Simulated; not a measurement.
# B4Ag2, BLYP: a self-consistent calculation at fixed positions

Program: an electronic-structure code (development build), plane waves with its own PAW datasets. The cell is strained, with displaced atoms. It was generated, and needn't be a real material.

## Input

Lengths are in Å, energies in eV and positions fractional. Keys for the starting density, mixing and convergence are left out.

```yaml
crystal:
  lattice:
    - [4.388741, 2.56229, -0.063163]
    - [-1.496423, 2.62033, 0.046833]
    - [-0.059398, 0.024111, 3.208927]
  atoms:
    - { symbol: B, position: [0.165902, 0.496515, 0.498942] }
    - { symbol: B, position: [0.65771, 0.994499, 0.517829] }
    - { symbol: B, position: [0.325599, 0.012246, 0.48767] }
    - { symbol: B, position: [0.830825, 0.47898, 0.463087] }
    - { symbol: Ag, position: [0.001973, 0.996856, 0.020358] }
    - { symbol: Ag, position: [0.495178, 0.489742, 0.017083] }
kpoints:
  mp_grid: { grid: [4, 6, 6], shift: [0.5, 0.5, 0.0] }
magnetization:
  spin_polarized: false
scf:
  occupations: { method: fermi_dirac, width: 0.0134 }
  lower_state_search: "off"
hamiltonian:
  pseudopotentials: { kind: paw }
  xc: blyp
basis:
  ecutwfc: 420
```

## Result

- Free energy: -15828.8199 eV per cell, -2638.1367 eV per atom (its zero depends on the PAW datasets)
- Energy extrapolated to zero smearing: -15828.8190 eV per cell
- Valence electrons: 50
- k-points at the start of the run: 72
- Spin: not polarised

Electrons near each atom are the smooth valence density's integral over a sphere (radii in Å: B 1.15, Ag 1.40). The spheres may overlap, only waves up to 11 Å⁻¹ are summed, and the values aren't ionic charges.

| Atom | Electrons |
|---|---|
| B 1 | 3.62 |
| B 2 | 3.52 |
| B 3 | 3.65 |
| B 4 | 3.54 |
| Ag 5 | 18.74 |
| Ag 6 | 18.74 |

Long-wave Fourier components of the smooth valence density, as its integral over the cell times exp(-iG·r), in electrons:

| h k l | d, Å | Re | Im |
|---|---|---|---|
| 1 0 0 | 5.081 | -0.03 | -0.80 |
| 0 0 1 | 3.207 | 19.6 | -3.42 |
| 0 1 0 | 3.016 | 0.04 | -0.88 |
| 1 0 -1 | 2.743 | 0.03 | 0.03 |
| 1 0 1 | 2.682 | -0.01 | -0.79 |
| 1 1 0 | 2.605 | 20.2 | 1.02 |
| 1 -1 0 | 2.582 | 20.1 | -0.74 |
| 2 0 0 | 2.540 | 19.8 | 0.26 |
| 0 1 1 | 2.232 | -0.10 | -0.23 |
| 0 1 -1 | 2.163 | 0.04 | -0.25 |
| 1 -1 -1 | 2.051 | 18.8 | 1.38 |
| 1 1 1 | 2.037 | 18.2 | -1.05 |
| 2 0 -1 | 2.016 | 17.8 | 2.30 |
| 1 1 -1 | 2.008 | 18.0 | 2.86 |

This state isn't known to be the ground state.
